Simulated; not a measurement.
# TbAg, PBE: a self-consistent calculation at fixed positions

Program: an electronic-structure code (development build), plane waves with its own PAW datasets. The cell is a known structure type with other elements put in, then strained and with its atoms displaced. It was generated, and needn't be a real material.

## Input

Lengths are in Å, energies in eV and positions fractional. Keys for the starting density, mixing and convergence are left out.

```yaml
crystal:
  lattice:
    - [3.484971, 0.003337, 0.002238]
    - [0.003337, 3.733756, 0.04434]
    - [0.002238, 0.04434, 3.717753]
  atoms:
    - { symbol: Tb, position: [0.49425, 0.497206, 0.515748] }
    - { symbol: Ag, position: [0.05356, 0.012234, 0.0357] }
kpoints:
  mp_grid: { grid: [5, 5, 5], shift: [0.5, 0.5, 0.0] }
magnetization:
  spin_polarized: false
scf:
  occupations: { method: fermi_dirac }
  lower_state_search: "off"
hamiltonian:
  pseudopotentials: { kind: paw }
  xc: pbe
basis:
  ecutwfc: 420
```

## Result

- Free energy: -17529.8920 eV per cell, -8764.9460 eV per atom (its zero depends on the PAW datasets)
- Energy extrapolated to zero smearing: -17529.4719 eV per cell
- Valence electrons: 38
- k-points at the start of the run: 63
- Spin: not polarised

Electrons near each atom are the smooth valence density's integral over a sphere (radii in Å: Tb 1.40, Ag 1.40). The spheres may overlap, only waves up to 11 Å⁻¹ are summed, and the values aren't ionic charges.

| Atom | Electrons |
|---|---|
| Tb 1 | 16.87 |
| Ag 2 | 18.12 |

Long-wave Fourier components of the smooth valence density, as the integral over the cell of the density times exp(-iG·r), in electrons:

| h k l | d, Å | Re | Im |
|---|---|---|---|
| 0 1 0 | 3.733 | 0.99 | -1.35 |
| 0 0 1 | 3.717 | 0.72 | -1.89 |
| 1 0 0 | 3.485 | 0.27 | -5.09 |
| 0 1 1 | 2.666 | 21.5 | -4.26 |
| 0 1 -1 | 2.603 | 21.4 | 2.85 |
| 1 1 0 | 2.550 | 20.2 | -3.87 |
| 1 -1 0 | 2.545 | 20.8 | -2.63 |
| 1 0 1 | 2.544 | 19.4 | -6.47 |
| 1 0 -1 | 2.541 | 20.9 | 0.14 |
| 1 1 1 | 2.120 | -1.26 | -4.94 |
| 1 -1 -1 | 2.115 | 0.55 | -1.31 |
| 1 1 -1 | 2.086 | 0.42 | -2.90 |
| 1 -1 1 | 2.085 | -0.50 | -3.41 |
| 0 2 0 | 1.867 | 14.5 | -0.91 |

This state isn't known to be the ground state. Spin polarisation was switched off, and a magnetic state may lie much lower.
